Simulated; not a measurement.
# Ni2Si2In, r2SCAN: a self-consistent calculation at fixed positions

Program: an electronic-structure code (development build), plane waves with its own PAW datasets. The cell is a known structure type with other elements put in, then strained and with its atoms displaced. It was generated, and needn't be a real material.

## Input

Lengths are in Å, energies in eV and positions fractional. Keys for the starting density, mixing and convergence are left out.

```yaml
crystal:
  lattice:
    - [0.007355, 3.805807, 0.001277]
    - [3.817603, 0.007355, 0.005259]
    - [1.906085, 1.905029, -4.662047]
  atoms:
    - { symbol: Ni, position: [0.785477, 0.269793, 0.462977] }
    - { symbol: Ni, position: [0.246389, 0.776505, 0.499075] }
    - { symbol: Si, position: [0.330116, 0.392447, 0.280874] }
    - { symbol: Si, position: [0.682824, 0.636393, 0.749832] }
    - { symbol: In, position: [0.954572, 0.950461, 0.014152] }
kpoints:
  mp_grid: { grid: [5, 5, 4], shift: [0.5, 0.5, 0.0] }
magnetization:
  spin_polarized: false
scf:
  occupations: { method: fermi_dirac }
  lower_state_search: "off"
hamiltonian:
  pseudopotentials: { kind: paw }
  xc: r2scan
basis:
  ecutwfc: 500
```

## Result

- Free energy: -18579.6814 eV per cell, -3715.9363 eV per atom (its zero depends on the PAW datasets)
- Energy extrapolated to zero smearing: -18579.6430 eV per cell
- Valence electrons: 57
- k-points at the start of the run: 51
- Spin: not polarised

Electrons near each atom are the smooth valence density's integral over a sphere (radii in Å: Ni 1.38, Si 1.40, In 1.40). The spheres may overlap, only waves up to 11 Å⁻¹ are summed, and the values aren't ionic charges.

| Atom | Electrons |
|---|---|
| Ni 1 | 18.44 |
| Ni 2 | 18.44 |
| Si 3 | 4.55 |
| Si 4 | 3.96 |
| In 5 | 11.51 |

Long-wave Fourier components of the smooth valence density, as its integral over the cell times exp(-iG·r), in electrons:

| h k l | d, Å | Re | Im |
|---|---|---|---|
| 0 0 1 | 4.665 | -21.8 | -4.63 |
| 0 1 0 | 3.537 | 6.43 | 2.75 |
| 0 1 1 | 3.530 | 2.44 | 2.39 |
| 1 0 0 | 3.525 | 10.4 | 2.10 |
| 1 0 1 | 3.523 | 5.39 | 2.06 |
| 1 1 1 | 2.700 | -18.3 | 6.25 |
| 1 -1 0 | 2.690 | -17.3 | -1.25 |
| 0 1 -1 | 2.414 | 8.44 | 1.78 |
| 1 0 -1 | 2.409 | 0.84 | 3.51 |
| 0 1 2 | 2.408 | 12.6 | 1.15 |
| 1 0 2 | 2.408 | 4.05 | 0.20 |
| 1 1 0 | 2.340 | 27.4 | -2.37 |
| 1 1 2 | 2.335 | 28.8 | 2.18 |
| 0 0 2 | 2.333 | 27.4 | 4.58 |

This state isn't known to be the ground state.
